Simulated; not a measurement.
# Ag6Se4Cs2, r2SCAN: a self-consistent calculation at fixed positions

Program: an electronic-structure code (development build), plane waves with its own PAW datasets. The cell is a known structure type with other elements put in, then strained and with its atoms displaced. It was generated, and needn't be a real material.

## Input

Lengths are in Å, energies in eV and positions fractional. Keys for the starting density, mixing and convergence are left out.

```yaml
crystal:
  lattice:
    - [0.073283, 4.59002, 0.040246]
    - [8.308263, -2.155761, -0.140591]
    - [3.52772, -0.016584, -8.606618]
  atoms:
    - { symbol: Ag, position: [0.676559, 0.38416, 0.538466] }
    - { symbol: Ag, position: [0.290544, 0.603766, 0.468886] }
    - { symbol: Se, position: [0.546049, 0.050288, 0.766233] }
    - { symbol: Se, position: [0.464035, 0.959631, 0.239599] }
    - { symbol: Se, position: [0.186309, 0.400862, 0.302365] }
    - { symbol: Se, position: [0.778401, 0.594496, 0.714946] }
    - { symbol: Ag, position: [0.055306, 0.121817, 0.58103] }
    - { symbol: Ag, position: [0.92812, 0.875218, 0.396126] }
    - { symbol: Cs, position: [0.113112, 0.260995, 0.942605] }
    - { symbol: Cs, position: [0.869487, 0.726927, 0.059711] }
    - { symbol: Ag, position: [0.593072, 0.174505, 0.374828] }
    - { symbol: Ag, position: [0.430827, 0.826069, 0.626895] }
kpoints:
  mp_grid: { grid: [4, 3, 2], shift: [0.5, 0.0, 0.5] }
magnetization:
  spin_polarized: false
scf:
  occupations: { method: fermi_dirac }
  lower_state_search: "off"
hamiltonian:
  pseudopotentials: { kind: paw }
  xc: r2scan
basis:
  ecutwfc: 500
```

## Result

- Free energy: -78914.0874 eV per cell, -6576.1739 eV per atom (its zero depends on the PAW datasets)
- Energy extrapolated to zero smearing: -78914.0867 eV per cell
- Valence electrons: 196
- k-points at the start of the run: 12
- Spin: not polarised

Electrons near each atom are the smooth valence density's integral over a sphere (radii in Å: Ag 1.40, Se 1.40, Cs 1.40). The spheres may overlap, only waves up to 11 Å⁻¹ are summed, and the values aren't ionic charges.

| Atom | Electrons |
|---|---|
| Ag 1 | 18.01 |
| Ag 2 | 17.99 |
| Se 3 | 15.01 |
| Se 4 | 15.05 |
| Se 5 | 14.96 |
| Se 6 | 14.92 |
| Ag 7 | 17.99 |
| Ag 8 | 18.01 |
| Cs 9 | 6.69 |
| Cs 10 | 6.69 |
| Ag 11 | 18.05 |
| Ag 12 | 18.01 |

Long-wave Fourier components of the smooth valence density, as the integral over the cell of the density times exp(-iG·r), in electrons:

| h k l | d, Å | Re | Im |
|---|---|---|---|
| 0 0 1 | 8.554 | -81.6 | -0.86 |
| 0 1 0 | 7.672 | 16.9 | -2.15 |
| 0 1 1 | 7.316 | -5.00 | 0.06 |
| 0 1 -1 | 4.843 | 8.77 | 4.48 |
| 0 1 2 | 4.578 | -4.87 | -2.56 |
| 1 0 0 | 4.441 | -20.0 | 4.49 |
| 1 -1 0 | 4.351 | -18.9 | 3.36 |
| 0 0 2 | 4.277 | -1.37 | 3.75 |
| 0 2 1 | 4.164 | 25.7 | -1.58 |
| 1 0 1 | 4.106 | -9.17 | -4.69 |
| 1 -1 -1 | 4.097 | -4.68 | -4.90 |
| 0 2 0 | 3.836 | 10.3 | -1.23 |
| 1 0 -1 | 3.795 | 23.6 | 5.66 |
| 1 -1 1 | 3.691 | 14.0 | -2.11 |

This state isn't known to be the ground state.
